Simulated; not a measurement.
# Rh, a composed functional: a self-consistent calculation at fixed positions

Program: an electronic-structure code (development build), plane waves with its own PAW datasets. The system is an isolated atom, molecule or cluster in a periodic box.

## Input

Lengths are in Å, energies in eV and positions fractional. Keys for the starting density, mixing and convergence are left out.

```yaml
crystal:
  lattice:
    - [9.924484, 0.0, 0.0]
    - [0.0, 9.350668, 0.0]
    - [0.0, 0.0, 10.756422]
  atoms:
    - { symbol: Rh, position: [0.43551, 0.25537, 0.058623] }
kpoints:
  mp_grid: { grid: [1, 1, 1], shift: [0.0, 0.0, 0.0] }
magnetization:
  spin_polarized: false
scf:
  occupations: { method: fermi_dirac }
  lower_state_search: "off"
hamiltonian:
  pseudopotentials: { kind: paw }
  xc: { exchange: r2scan, correlation: pbesol }
basis:
  ecutwfc: 500
```

## Result

- Free energy: -6416.5429 eV per cell, -6416.5429 eV per atom (its zero depends on the PAW datasets)
- Energy extrapolated to zero smearing: -6416.3751 eV per cell
- Valence electrons: 17
- k-points at the start of the run: 1
- Spin: not polarised

Electrons near each atom are the smooth valence density's integral over a sphere (radii in Å: Rh 1.40). The spheres may overlap, only waves up to 11 Å⁻¹ are summed, and the values aren't ionic charges.

| Atom | Electrons |
|---|---|
| Rh 1 | 15.89 |

Long-wave Fourier components of the smooth valence density, as its integral over the cell times exp(-iG·r), in electrons:

| h k l | d, Å | Re | Im |
|---|---|---|---|
| 0 0 1 | 10.756 | 15.3 | -5.89 |
| 1 0 0 | 9.925 | -14.9 | -6.40 |
| 0 1 0 | 9.351 | -0.55 | -16.1 |
| 1 0 1 | 7.294 | -15.6 | -0.58 |
| 1 0 -1 | 7.294 | -11.2 | -10.9 |
| 0 1 1 | 7.057 | -6.09 | -14.3 |
| 0 1 -1 | 7.057 | 5.11 | -14.7 |
| 1 1 0 | 6.806 | -5.61 | 14.4 |
| 1 -1 0 | 6.806 | 6.57 | -14.0 |
| 1 1 1 | 5.751 | -0.05 | 14.9 |
| 1 1 -1 | 5.751 | -10.0 | 11.0 |
| 1 -1 1 | 5.751 | 1.05 | -14.9 |
| 1 -1 -1 | 5.751 | 10.8 | -10.3 |
| 0 0 2 | 5.378 | 10.8 | -9.84 |

This state isn't known to be the ground state.
